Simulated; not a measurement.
# C2H4Cl2F2, a composed functional: a self-consistent calculation at fixed positions

Program: an electronic-structure code (development build), plane waves with its own PAW datasets. The cell is a slab in vacuum. It was generated, and needn't be a real material.

## Input

Lengths are in Å, energies in eV and positions fractional. Keys for the starting density, mixing and convergence are left out.

```yaml
crystal:
  lattice:
    - [6.507961, 0.0, 0.0]
    - [1.154341, 7.814112, 0.0]
    - [0.0, 0.0, 19.09239073]
  atoms:
    - { symbol: C, position: [0.745915, 0.871749, 0.45916397] }
    - { symbol: C, position: [0.599718, 0.341857, 0.5123597] }
    - { symbol: H, position: [0.050277, 0.048542, 0.55479646] }
    - { symbol: H, position: [0.498171, 0.27037, 0.49370389] }
    - { symbol: H, position: [0.633443, 0.865292, 0.4970285] }
    - { symbol: H, position: [0.705845, 0.363032, 0.48034322] }
    - { symbol: Cl, position: [0.970713, 0.718889, 0.47249513] }
    - { symbol: Cl, position: [0.459748, 0.546751, 0.53724522] }
    - { symbol: F, position: [0.809589, 0.030662, 0.44822796] }
    - { symbol: F, position: [0.315197, 0.030231, 0.44520354] }
kpoints:
  mp_grid: { grid: [3, 3, 1], shift: [0.0, 0.0, 0.0] }
magnetization:
  spin_polarized: false
scf:
  occupations: { method: gaussian, width: 0.0129 }
  lower_state_search: "off"
hamiltonian:
  pseudopotentials: { kind: paw }
  xc: { exchange: { b88: 0.16, rpw86: 0.84 }, correlation: lyp }
efield:
  axis: 3
  dipole_correction: true
  amplitude: -0.254
basis:
  ecutwfc: 420
```

## Result

- Free energy: -4382.5108 eV per cell, -438.2511 eV per atom (its zero depends on the PAW datasets)
- Energy extrapolated to zero smearing: -4382.5108 eV per cell
- Valence electrons: 40
- k-points at the start of the run: 5
- Spin: not polarised

Electrons near each atom are the smooth valence density's integral over a sphere (radii in Å: C 1.06, H 0.66, Cl 1.28, F 0.96). The spheres may overlap, only waves up to 11 Å⁻¹ are summed, and the values aren't ionic charges.

| Atom | Electrons |
|---|---|
| C 1 | 4.25 |
| C 2 | 4.25 |
| H 3 | 0.42 |
| H 4 | 0.99 |
| H 5 | 0.92 |
| H 6 | 1.06 |
| Cl 7 | 6.21 |
| Cl 8 | 6.21 |
| F 9 | 6.71 |
| F 10 | 6.47 |

Long-wave Fourier components of the smooth valence density, as its integral over the cell times exp(-iG·r), in electrons:

| h k l | d, Å | Re | Im |
|---|---|---|---|
| 0 0 1 | 19.092 | -38.2 | -4.71 |
| 0 0 2 | 9.546 | 33.0 | 8.75 |
| 0 1 0 | 7.814 | 7.54 | 3.54 |
| 0 1 1 | 7.232 | -6.23 | -9.41 |
| 0 1 -1 | 7.232 | -7.48 | 2.60 |
| 1 0 0 | 6.438 | -3.97 | 5.92 |
| 0 0 3 | 6.364 | -25.5 | -11.6 |
| 1 0 1 | 6.101 | 5.02 | -7.79 |
| 1 0 -1 | 6.101 | 2.68 | -3.86 |
| 0 1 2 | 6.047 | 3.75 | 14.1 |
| 0 1 -2 | 6.047 | 6.12 | -8.07 |
| 1 1 0 | 5.369 | 4.65 | 7.94 |
| 1 0 2 | 5.338 | -5.73 | 9.23 |
| 1 0 -2 | 5.338 | -1.32 | 1.86 |

This state isn't known to be the ground state.
